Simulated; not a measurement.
# Ni4Ti4Ge4, PBE: a self-consistent calculation at fixed positions

Program: an electronic-structure code (development build), plane waves with its own PAW datasets. The cell is a slab in vacuum. It was generated, and needn't be a real material.

## Input

Lengths are in Å, energies in eV and positions fractional. Keys for the starting density, mixing and convergence are left out.

```yaml
crystal:
  lattice:
    - [4.034265, 0.0, 0.0]
    - [2.064941, 3.425584, 0.0]
    - [0.0, 0.0, 24.427552]
  atoms:
    - { symbol: Ni, position: [0.105785, 0.075319, 0.037894] }
    - { symbol: Ni, position: [0.397504, 0.429099, 0.167883] }
    - { symbol: Ni, position: [0.756532, 0.718107, 0.298005] }
    - { symbol: Ni, position: [0.124723, 0.029007, 0.42864] }
    - { symbol: Ti, position: [0.376829, 0.408803, 0.061751] }
    - { symbol: Ti, position: [0.779266, 0.714764, 0.200204] }
    - { symbol: Ti, position: [0.051486, 0.068115, 0.334013] }
    - { symbol: Ti, position: [0.378963, 0.429063, 0.470849] }
    - { symbol: Ge, position: [0.721363, 0.778166, 0.098544] }
    - { symbol: Ge, position: [0.087569, 0.065987, 0.240202] }
    - { symbol: Ge, position: [0.40006, 0.391101, 0.365559] }
    - { symbol: Ge, position: [0.719027, 0.740921, 0.498373] }
kpoints:
  mp_grid: { grid: [5, 5, 1], shift: [0.0, 0.5, 0.0] }
magnetization:
  spin_polarized: false
scf:
  occupations: { method: fermi_dirac }
  lower_state_search: "off"
hamiltonian:
  pseudopotentials: { kind: paw }
  xc: pbe
basis:
  ecutwfc: 420
```

## Result

- Free energy: -50533.9088 eV per cell, -4211.1591 eV per atom (its zero depends on the PAW datasets)
- Energy extrapolated to zero smearing: -50533.7460 eV per cell
- Valence electrons: 176
- k-points at the start of the run: 13
- Spin: not polarised

Electrons near each atom are the smooth valence density's integral over a sphere (radii in Å: Ni 1.38, Ti 1.40, Ge 1.40). The spheres may overlap, only waves up to 11 Å⁻¹ are summed, and the values aren't ionic charges.

| Atom | Electrons |
|---|---|
| Ni 1 | 17.68 |
| Ni 2 | 17.66 |
| Ni 3 | 17.80 |
| Ni 4 | 17.78 |
| Ti 5 | 11.36 |
| Ti 6 | 11.41 |
| Ti 7 | 11.57 |
| Ti 8 | 11.30 |
| Ge 9 | 13.26 |
| Ge 10 | 13.33 |
| Ge 11 | 13.25 |
| Ge 12 | 13.15 |

Long-wave Fourier components of the smooth valence density, as its integral over the cell times exp(-iG·r), in electrons:

| h k l | d, Å | Re | Im |
|---|---|---|---|
| 0 0 1 | 24.428 | -9.19 | -105 |
| 0 0 2 | 12.214 | 9.99 | -0.84 |
| 0 0 3 | 8.143 | -5.93 | -34.2 |
| 0 0 4 | 6.107 | 12.4 | -7.83 |
| 0 0 5 | 4.886 | -10.6 | -25.2 |
| 0 0 6 | 4.071 | 11.9 | -9.24 |
| 1 1 0 | 3.498 | -2.78 | -6.15 |
| 0 0 7 | 3.490 | -17.1 | -35.5 |
| 1 1 1 | 3.462 | -1.57 | 5.30 |
| 1 1 -1 | 3.462 | 0.56 | 0.47 |
| 1 0 0 | 3.455 | 4.86 | -10.3 |
| 0 1 0 | 3.426 | 5.49 | 5.33 |
| 1 0 1 | 3.421 | -2.55 | -6.08 |
| 1 0 -1 | 3.421 | 1.64 | 1.68 |

This state isn't known to be the ground state.
